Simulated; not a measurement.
# MnNaCs2F6, PBE: a self-consistent calculation at fixed positions

Program: an electronic-structure code (development build), plane waves with its own PAW datasets. The cell is a known structure type with other elements put in, then strained and with its atoms displaced. It was generated, and needn't be a real material.

## Input

Lengths are in Å, energies in eV and positions fractional. Keys for the starting density, mixing and convergence are left out.

```yaml
crystal:
  lattice:
    - [-0.029929, 4.430156, 4.370065]
    - [4.382272, -0.003158, 4.343293]
    - [4.413074, 4.434186, -0.033959]
  atoms:
    - { symbol: Mn, position: [0.002433, 0.03696, 0.986501] }
    - { symbol: Na, position: [0.468288, 0.487914, 0.485816] }
    - { symbol: Cs, position: [0.292951, 0.261098, 0.196093] }
    - { symbol: Cs, position: [0.73538, 0.728888, 0.753884] }
    - { symbol: F, position: [0.225815, 0.202958, 0.804517] }
    - { symbol: F, position: [0.78811, 0.78493, 0.233304] }
    - { symbol: F, position: [0.865747, 0.220297, 0.187927] }
    - { symbol: F, position: [0.204662, 0.817222, 0.776718] }
    - { symbol: F, position: [0.22322, 0.794541, 0.223531] }
    - { symbol: F, position: [0.799143, 0.206442, 0.766786] }
kpoints:
  mp_grid: { grid: [4, 4, 4], shift: [0.5, 0.5, 0.0] }
magnetization:
  spin_polarized: true
scf:
  occupations: { method: methfessel_paxton, width: 0.0448 }
hamiltonian:
  pseudopotentials: { kind: paw }
  xc: pbe
basis:
  ecutwfc: 420
```

## Result

- Free energy: -21585.6986 eV per cell, -2158.5699 eV per atom (its zero depends on the PAW datasets)
- Energy extrapolated to zero smearing: -21585.6986 eV per cell
- Valence electrons: 84
- k-points at the start of the run: 32
- Spin: collinear
- Total spin moment of the cell: about 4.0 μB

Electrons near each atom are the smooth valence density's integral over a sphere (radii in Å: Mn 1.40, Na 1.40, Cs 1.40, F 0.96). The spheres may overlap, only waves up to 11 Å⁻¹ are summed, and the values aren't ionic charges. The spin moments are the program's own, from other spheres that don't overlap.

| Atom | Electrons | Spin moment, μB |
|---|---|---|
| Mn 1 | 16.12 | 2.95 |
| Na 2 | 8.22 | 0.00 |
| Cs 3 | 6.72 | 0.00 |
| Cs 4 | 6.71 | 0.00 |
| F 5 | 6.81 | 0.06 |
| F 6 | 6.69 | 0.02 |
| F 7 | 6.78 | 0.04 |
| F 8 | 6.71 | 0.02 |
| F 9 | 6.72 | 0.06 |
| F 10 | 6.73 | 0.09 |

Long-wave Fourier components of the smooth valence density, as its integral over the cell times exp(-iG·r), in electrons:

| h k l | d, Å | Re | Im |
|---|---|---|---|
| 0 0 1 | 5.115 | 15.3 | 0.76 |
| 1 0 0 | 5.109 | 14.8 | -3.26 |
| 0 1 0 | 5.067 | 14.2 | -3.70 |
| 1 1 1 | 5.062 | 11.6 | -5.22 |
| 1 0 1 | 4.434 | 21.7 | -0.67 |
| 0 1 1 | 4.412 | 23.9 | -3.09 |
| 1 1 0 | 4.373 | 22.0 | -5.34 |
| 1 1 2 | 3.128 | 12.2 | 2.44 |
| 1 0 -1 | 3.128 | 16.4 | -1.09 |
| 1 -1 0 | 3.127 | 16.9 | 2.84 |
| 0 1 -1 | 3.116 | 13.4 | -7.88 |
| 2 1 1 | 3.111 | 10.6 | 0.31 |
| 1 2 1 | 3.085 | 13.2 | 3.55 |
| 1 0 2 | 2.674 | 0.65 | -1.70 |

This state isn't known to be the ground state.
